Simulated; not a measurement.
# Gd2, PBE: a self-consistent calculation at fixed positions

Program: an electronic-structure code (development build), plane waves with its own PAW datasets. The cell matches entry 1522526 of the Crystallography Open Database, at 1.022 times its volume per atom.

## Input

Lengths are in Å, energies in eV and positions fractional. Keys for the starting density, mixing and convergence are left out.

```yaml
crystal:
  lattice:
    - [-4.07928073, 4.07928073, 4.07928073]
    - [2.03964036, -2.03964036, 2.03964036]
    - [2.03964036, 2.03964036, -2.03964036]
  atoms:
    - { symbol: Gd, position: [0.0, 0.0, 0.0], spin: 7, spin_axis: [0.57735, 0.57735, -0.57735] }
    - { symbol: Gd, position: [0.5, 0.0, 0.0], spin: -7, spin_axis: [0.57735, 0.57735, -0.57735] }
kpoints:
  mp_grid: { grid: [3, 6, 6], shift: [0.0, 0.0, 0.0] }
magnetization:
  noncollinear: true
  spin_orbit: false
scf:
  occupations: { method: cold, width: 0.0194 }
hamiltonian:
  pseudopotentials: { kind: paw }
  xc: pbe
basis:
  ecutwfc: 420
```

## Result

- Free energy: -18664.2480 eV per cell, -9332.1240 eV per atom (its zero depends on the PAW datasets)
- Energy extrapolated to zero smearing: -18664.2480 eV per cell
- Valence electrons: 36
- k-points at the start of the run: 108 (the crystal's symmetry wasn't imposed)
- Spin: spinor wavefunctions
- Total spin moment of the cell: about (10.8, -9.4, 1.1) μB

Electrons near each atom are the smooth valence density's integral over a sphere (radii in Å: Gd 1.40). The spheres may overlap, only waves up to 11 Å⁻¹ are summed, and the values aren't ionic charges. The spin moments are the program's own, under a smooth weight round each atom that overlaps its neighbours', so an atom can show some of a neighbour's spin and they needn't add up to the total.

| Atom | Electrons | Spin moment (x, y, z), μB |
|---|---|---|
| Gd 1 | 15.70 | 6.15, -2.87, -0.81 |
| Gd 2 | 15.70 | 3.52, -5.55, 1.85 |

Long-wave Fourier components of the smooth valence density, as its integral over the cell times exp(-iG·r), in electrons:

| h k l | d, Å | Re | Im |
|---|---|---|---|
| 2 0 0 | 2.885 | 20.0 | 0.00 |
| 2 -1 0 | 2.885 | 20.0 | 0.00 |
| 2 0 -1 | 2.885 | 20.0 | 0.00 |
| 0 0 1 | 2.885 | 20.0 | 0.00 |
| 0 1 0 | 2.885 | 20.0 | 0.00 |
| 0 1 -1 | 2.885 | 20.0 | 0.00 |
| 2 1 -1 | 2.040 | 13.6 | 0.00 |
| 2 -1 1 | 2.040 | 13.6 | 0.00 |
| 2 -1 -1 | 2.040 | 13.6 | 0.00 |
| 4 -1 0 | 1.665 | 9.28 | 0.00 |
| 4 0 -1 | 1.665 | 9.28 | 0.00 |
| 4 -1 -1 | 1.665 | 9.28 | 0.00 |
| 2 1 0 | 1.665 | 9.28 | 0.00 |
| 2 0 1 | 1.665 | 9.28 | 0.00 |

A later search on this cell and these settings reached a state 2.0 meV per atom lower, so the state above isn't the ground state.
